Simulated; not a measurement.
# O8P2Ir2, PBE: a self-consistent calculation at fixed positions

Program: an electronic-structure code (development build), plane waves with its own PAW datasets. The cell is a known structure type with other elements put in, at an estimated volume. It was generated, and needn't be a real material.

## Input

Lengths are in Å, energies in eV and positions fractional. Keys for the starting density, mixing and convergence are left out.

```yaml
crystal:
  lattice:
    - [2.500554, 3.69854, 0.0]
    - [2.500554, -3.69854, 0.0]
    - [0.0, 0.0, -6.375754]
  atoms:
    - { symbol: O, position: [0.715, 0.765, 0.75] }
    - { symbol: O, position: [0.285, 0.235, 0.25] }
    - { symbol: O, position: [0.765, 0.715, 0.25] }
    - { symbol: O, position: [0.235, 0.285, 0.75] }
    - { symbol: P, position: [0.36, 0.64, 0.75] }
    - { symbol: P, position: [0.64, 0.36, 0.25] }
    - { symbol: Ir, position: [0.0, 0.0, 0.0] }
    - { symbol: Ir, position: [0.0, 0.0, 0.5] }
    - { symbol: O, position: [0.246, 0.754, 0.938] }
    - { symbol: O, position: [0.754, 0.246, 0.438] }
    - { symbol: O, position: [0.754, 0.246, 0.062] }
    - { symbol: O, position: [0.246, 0.754, 0.562] }
kpoints:
  mp_grid: { grid: [4, 4, 3], shift: [0.5, 0.5, 0.5] }
magnetization:
  spin_polarized: false
scf:
  occupations: { method: cold, width: 0.0383 }
  lower_state_search: "off"
hamiltonian:
  pseudopotentials: { kind: paw }
  xc: pbe
basis:
  ecutwfc: 420
```

## Result

- Free energy: -29913.9004 eV per cell, -2492.8250 eV per atom (its zero depends on the PAW datasets)
- Energy extrapolated to zero smearing: -29913.9004 eV per cell
- Valence electrons: 92
- k-points at the start of the run: 12
- Spin: not polarised

Electrons near each atom are the smooth valence density's integral over a sphere (radii in Å: O 0.95, P 1.39, Ir 1.40). The spheres may overlap, only waves up to 11 Å⁻¹ are summed, and the values aren't ionic charges.

| Atom | Electrons |
|---|---|
| O 1 | 6.04 |
| O 2 | 6.04 |
| O 3 | 6.04 |
| O 4 | 6.04 |
| P 5 | 11.39 |
| P 6 | 11.39 |
| Ir 7 | 16.71 |
| Ir 8 | 16.71 |
| O 9 | 6.13 |
| O 10 | 6.13 |
| O 11 | 6.13 |
| O 12 | 6.13 |

Long-wave Fourier components of the smooth valence density, as its integral over the cell times exp(-iG·r), in electrons:

| h k l | d, Å | Re | Im |
|---|---|---|---|
| 0 1 0 | 4.143 | 20.8 | 0.00 |
| 1 0 0 | 4.143 | 20.8 | 0.00 |
| 1 -1 0 | 3.699 | 20.8 | 0.00 |
| 0 1 1 | 3.474 | -10.7 | 0.00 |
| 0 1 -1 | 3.474 | 10.7 | 0.00 |
| 1 0 1 | 3.474 | 10.7 | 0.00 |
| 1 0 -1 | 3.474 | -10.7 | 0.00 |
| 1 -1 1 | 3.199 | -8.77 | 0.00 |
| 1 -1 -1 | 3.199 | 8.77 | 0.00 |
| 0 0 2 | 3.188 | 12.2 | 0.00 |
| 0 1 2 | 2.526 | 19.1 | 0.00 |
| 0 1 -2 | 2.526 | 19.1 | 0.00 |
| 1 0 2 | 2.526 | 19.1 | 0.00 |
| 1 0 -2 | 2.526 | 19.1 | 0.00 |

This state isn't known to be the ground state.
